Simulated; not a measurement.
# Os4Th2, LDA +U: a self-consistent calculation at fixed positions

Program: an electronic-structure code (development build), plane waves with its own PAW datasets. The cell is a known structure type with other elements put in, at an estimated volume. It was generated, and needn't be a real material.

## Input

Lengths are in Å, energies in eV and positions fractional. Keys for the starting density, mixing and convergence are left out.

```yaml
crystal:
  lattice:
    - [0.0, 3.856188, 3.856188]
    - [3.856188, 0.0, 3.856188]
    - [3.856188, 3.856188, 0.0]
  atoms:
    - { symbol: Os, position: [0.625, 0.625, 0.625], spin: 2, spin_axis: [0.70711, 0.70711, 0.0] }
    - { symbol: Os, position: [0.125, 0.625, 0.625], spin: -2, spin_axis: [0.70711, 0.70711, 0.0] }
    - { symbol: Os, position: [0.625, 0.625, 0.125], spin: 2, spin_axis: [0.70711, 0.70711, 0.0] }
    - { symbol: Os, position: [0.625, 0.125, 0.625], spin: -2, spin_axis: [0.70711, 0.70711, 0.0] }
    - { symbol: Th, position: [0.0, 0.0, 0.0] }
    - { symbol: Th, position: [0.25, 0.25, 0.25] }
kpoints:
  mp_grid: { grid: [4, 4, 4], shift: [0.0, 0.0, 0.0] }
magnetization:
  noncollinear: true
  spin_orbit: false
scf:
  occupations: { method: fermi_dirac }
hamiltonian:
  pseudopotentials: { kind: paw }
  xc: lda
  hubbard:
    projectors: all-electron-ortho-atomic
    sites: [{ species: Os, l: d, u: 2.98, j: 0.98 }]
basis:
  ecutwfc: 420
```

## Result

- Free energy: -70211.4132 eV per cell, -11701.9022 eV per atom (its zero depends on the PAW datasets)
- Energy extrapolated to zero smearing: -70211.3305 eV per cell
- Valence electrons: 88
- k-points at the start of the run: 18
- Spin: spinor wavefunctions, with every site's spin moment under 0.01 μB

Electrons near each atom are the smooth valence density's integral over a sphere (radii in Å: Os 1.40, Th 1.40). The spheres may overlap, only waves up to 11 Å⁻¹ are summed, and the values aren't ionic charges.

| Atom | Electrons |
|---|---|
| Os 1 | 15.00 |
| Os 2 | 15.00 |
| Os 3 | 15.00 |
| Os 4 | 15.00 |
| Th 5 | 8.70 |
| Th 6 | 8.70 |

Eigenvalues of the Hubbard occupation matrices (spin and orbital together):

- Os 1 5d: 0.65 0.65 0.65 0.65 0.72 0.72 0.73 0.73 0.73 0.73
- Os 2 5d: 0.65 0.65 0.65 0.65 0.72 0.72 0.73 0.73 0.73 0.73
- Os 3 5d: 0.65 0.65 0.65 0.65 0.72 0.72 0.73 0.73 0.73 0.73
- Os 4 5d: 0.65 0.65 0.65 0.65 0.72 0.72 0.73 0.73 0.73 0.73

Long-wave Fourier components of the smooth valence density, as its integral over the cell times exp(-iG·r), in electrons:

| h k l | d, Å | Re | Im |
|---|---|---|---|
| 0 1 0 | 4.453 | -10.4 | 10.4 |
| 1 0 0 | 4.453 | -10.4 | 10.4 |
| 1 1 1 | 4.453 | -10.4 | -10.4 |
| 0 0 1 | 4.453 | -10.4 | 10.4 |
| 1 -1 0 | 2.727 | 6.02 | 0.00 |
| 0 1 -1 | 2.727 | 6.02 | 0.00 |
| 1 0 -1 | 2.727 | 6.02 | 0.00 |
| 1 2 1 | 2.727 | 6.02 | 0.00 |
| 2 1 1 | 2.727 | 6.02 | 0.00 |
| 1 1 2 | 2.727 | 6.02 | 0.00 |
| 0 2 1 | 2.325 | 11.3 | 11.3 |
| 1 2 0 | 2.325 | 11.3 | 11.3 |
| 1 -1 1 | 2.325 | 11.3 | -11.3 |
| 1 -1 -1 | 2.325 | 11.3 | 11.3 |

This state isn't known to be the ground state.
